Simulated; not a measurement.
# MgBr2, HSE06: a self-consistent calculation at fixed positions

Program: an electronic-structure code (development build), plane waves with its own PAW datasets. The cell is a known structure type with other elements put in, at an estimated volume. It was generated, and needn't be a real material.

## Input

Lengths are in Å, energies in eV and positions fractional. Keys for the starting density, mixing and convergence are left out.

```yaml
crystal:
  lattice:
    - [3.9873, 0.0, 0.0]
    - [-1.99365, 3.453104, 0.0]
    - [0.0, -2.302066, 6.350518]
  atoms:
    - { symbol: Mg, position: [0.0, 0.0, 0.0] }
    - { symbol: Br, position: [0.25, 0.5, 0.75] }
    - { symbol: Br, position: [0.75, 0.5, 0.25] }
kpoints:
  mp_grid: { grid: [3, 3, 2], shift: [0, 0, 0] }
magnetization:
  spin_polarized: false
scf:
  occupations: { method: fermi_dirac }
hamiltonian:
  pseudopotentials: { kind: paw }
  xc: hse06
basis:
  ecutwfc: 420
```

## Result

The hybrid ran on the mesh above. Its free energy and density were then corrected to a 5×6×3 mesh, by adding the change that a PBE run showed between the two meshes.

- Free energy: -7498.8014 eV per cell, -2499.6005 eV per atom (its zero depends on the PAW datasets)
- Valence electrons: 24
- k-points at the start of the run: 8
- Spin: not polarised

Electrons near each atom are the smooth valence density's integral over a sphere (radii in Å: Mg 1.40, Br 1.40). The spheres may overlap, only waves up to 11 Å⁻¹ are summed, and the values aren't ionic charges.

| Atom | Electrons |
|---|---|
| Mg 1 | 8.68 |
| Br 2 | 6.10 |
| Br 3 | 6.10 |

Long-wave Fourier components of the smooth valence density, as the integral over the cell of the density times exp(-iG·r), in electrons:

| h k l | d, Å | Re | Im |
|---|---|---|---|
| 0 0 1 | 6.351 | 8.83 | 0.00 |
| 0 1 -1 | 3.398 | 7.32 | 0.00 |
| 1 0 0 | 3.398 | 7.32 | 0.00 |
| 1 -1 0 | 3.398 | 7.32 | 0.00 |
| 0 1 0 | 3.246 | 0.64 | 0.00 |
| 1 0 -1 | 3.246 | 0.64 | 0.00 |
| 1 -1 1 | 3.246 | 0.64 | 0.00 |
| 0 0 2 | 3.175 | 0.87 | 0.00 |
| 0 1 -2 | 2.796 | 11.8 | 0.00 |
| 1 0 1 | 2.796 | 11.8 | 0.00 |
| 1 -1 -1 | 2.796 | 11.8 | 0.00 |
| 0 1 1 | 2.559 | 6.43 | 0.00 |
| 1 0 -2 | 2.559 | 6.43 | 0.00 |
| 1 -1 2 | 2.559 | 6.43 | 0.00 |

This state isn't known to be the ground state.
